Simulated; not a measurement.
# B6Th, PBE: a self-consistent calculation at fixed positions

Program: an electronic-structure code (development build), plane waves with its own PAW datasets. The cell is strained, with displaced atoms. It was generated, and needn't be a real material.

## Input

Lengths are in Å, energies in eV and positions fractional. Keys for the starting density, mixing and convergence are left out.

```yaml
crystal:
  lattice:
    - [4.184316, -0.014422, 0.058924]
    - [-0.014422, 4.225058, -0.037942]
    - [0.058924, -0.037942, 4.087457]
  atoms:
    - { symbol: B, position: [0.210068, 0.519826, 0.488786] }
    - { symbol: B, position: [0.511408, 0.188719, 0.505862] }
    - { symbol: B, position: [0.767179, 0.485711, 0.492953] }
    - { symbol: B, position: [0.497697, 0.764186, 0.493516] }
    - { symbol: B, position: [0.492527, 0.462791, 0.203329] }
    - { symbol: B, position: [0.470985, 0.471419, 0.811973] }
    - { symbol: Th, position: [0.981543, 0.998421, 0.999727] }
kpoints:
  mp_grid: { grid: [4, 4, 5], shift: [0.5, 0.0, 0.0] }
magnetization:
  spin_polarized: false
scf:
  occupations: { method: methfessel_paxton, width: 0.0415 }
  lower_state_search: "off"
hamiltonian:
  pseudopotentials: { kind: paw }
  xc: pbe
basis:
  ecutwfc: 420
```

## Result

- Free energy: -14171.3052 eV per cell, -2024.4722 eV per atom (its zero depends on the PAW datasets)
- Energy extrapolated to zero smearing: -14171.3051 eV per cell
- Valence electrons: 30
- k-points at the start of the run: 40
- Spin: not polarised

Electrons near each atom are the smooth valence density's integral over a sphere (radii in Å: B 1.15, Th 1.40). The spheres may overlap, only waves up to 11 Å⁻¹ are summed, and the values aren't ionic charges.

| Atom | Electrons |
|---|---|
| B 1 | 3.61 |
| B 2 | 3.57 |
| B 3 | 3.71 |
| B 4 | 3.74 |
| B 5 | 3.88 |
| B 6 | 3.63 |
| Th 7 | 8.51 |

Long-wave Fourier components of the smooth valence density, as its integral over the cell times exp(-iG·r), in electrons:

| h k l | d, Å | Re | Im |
|---|---|---|---|
| 0 1 0 | 4.224 | -0.73 | -0.58 |
| 1 0 0 | 4.183 | -1.08 | 0.45 |
| 0 0 1 | 4.086 | -0.46 | -0.31 |
| 1 -1 0 | 2.982 | 4.98 | 0.22 |
| 1 0 1 | 2.965 | 5.18 | 0.24 |
| 0 1 -1 | 2.964 | 4.87 | -0.59 |
| 1 1 0 | 2.963 | 5.62 | 1.29 |
| 0 1 1 | 2.911 | 4.73 | -0.12 |
| 1 0 -1 | 2.882 | 4.59 | 0.09 |
| 1 -1 1 | 2.447 | 4.03 | 0.12 |
| 1 1 1 | 2.407 | 3.14 | 0.49 |
| 1 1 -1 | 2.390 | 3.28 | 0.63 |
| 1 -1 -1 | 2.372 | 3.79 | 0.13 |
| 0 2 0 | 2.112 | 2.79 | 0.16 |

This state isn't known to be the ground state.
